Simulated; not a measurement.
# F8Ag2La2Ti2, PBE: a self-consistent calculation at fixed positions

Program: an electronic-structure code (development build), plane waves with its own PAW datasets. The cell is a known structure type with other elements put in, then strained and with its atoms displaced. It was generated, and needn't be a real material.

## Input

Lengths are in Å, energies in eV and positions fractional. Keys for the starting density, mixing and convergence are left out.

```yaml
crystal:
  lattice:
    - [3.914439, 0.092554, -0.044089]
    - [0.092554, 3.824793, 0.014576]
    - [-0.156198, 0.051641, 14.143415]
  atoms:
    - { symbol: F, position: [0.00316, 0.998345, 0.239534] }
    - { symbol: F, position: [0.490017, 0.500311, 0.239719] }
    - { symbol: F, position: [0.484008, 0.501568, 0.757282] }
    - { symbol: F, position: [0.994578, 0.992647, 0.759022] }
    - { symbol: Ag, position: [0.002258, 0.505738, 0.580748] }
    - { symbol: Ag, position: [0.490434, 0.024927, 0.416212] }
    - { symbol: La, position: [0.995036, 0.499785, 0.888802] }
    - { symbol: La, position: [0.492319, 0.986744, 0.106424] }
    - { symbol: Ti, position: [0.999607, 0.496274, 0.278808] }
    - { symbol: Ti, position: [0.496475, 0.992318, 0.724739] }
    - { symbol: F, position: [0.004541, 0.503061, 0.079338] }
    - { symbol: F, position: [0.491043, 0.997132, 0.923462] }
    - { symbol: F, position: [0.99399, 0.505316, 0.401363] }
    - { symbol: F, position: [0.492294, 0.003072, 0.596635] }
kpoints:
  mp_grid: { grid: [5, 5, 2], shift: [0.0, 0.0, 0.0] }
magnetization:
  spin_polarized: false
scf:
  occupations: { method: fermi_dirac }
  lower_state_search: "off"
hamiltonian:
  pseudopotentials: { kind: paw }
  xc: pbe
basis:
  ecutwfc: 420
```

## Result

- Free energy: -39153.4285 eV per cell, -2796.6735 eV per atom (its zero depends on the PAW datasets)
- Energy extrapolated to zero smearing: -39153.1657 eV per cell
- Valence electrons: 140
- k-points at the start of the run: 26
- Spin: not polarised

Electrons near each atom are the smooth valence density's integral over a sphere (radii in Å: F 0.96, Ag 1.40, La 1.40, Ti 1.40). The spheres may overlap, only waves up to 11 Å⁻¹ are summed, and the values aren't ionic charges.

| Atom | Electrons |
|---|---|
| F 1 | 6.78 |
| F 2 | 6.77 |
| F 3 | 6.79 |
| F 4 | 6.77 |
| Ag 5 | 17.87 |
| Ag 6 | 17.90 |
| La 7 | 8.26 |
| La 8 | 8.24 |
| Ti 9 | 11.90 |
| Ti 10 | 11.77 |
| F 11 | 6.68 |
| F 12 | 6.68 |
| F 13 | 6.75 |
| F 14 | 6.71 |

Long-wave Fourier components of the smooth valence density, as its integral over the cell times exp(-iG·r), in electrons:

| h k l | d, Å | Re | Im |
|---|---|---|---|
| 0 0 1 | 14.140 | -17.7 | -0.19 |
| 0 0 2 | 7.070 | -13.0 | 0.47 |
| 0 0 3 | 4.713 | 2.73 | -0.65 |
| 1 0 0 | 3.910 | 0.02 | -2.82 |
| 0 1 0 | 3.821 | -0.14 | -0.35 |
| 1 0 -1 | 3.791 | -0.20 | 8.08 |
| 1 0 1 | 3.747 | -0.51 | -7.20 |
| 0 1 1 | 3.697 | -1.16 | 9.79 |
| 0 1 -1 | 3.681 | 2.36 | -5.89 |
| 0 0 4 | 3.535 | -1.05 | -1.15 |
| 1 0 -2 | 3.455 | 0.24 | 7.50 |
| 1 0 2 | 3.390 | -0.26 | -7.26 |
| 0 1 2 | 3.373 | 2.52 | 6.43 |
| 0 1 -2 | 3.350 | -2.62 | -8.75 |

This state isn't known to be the ground state.
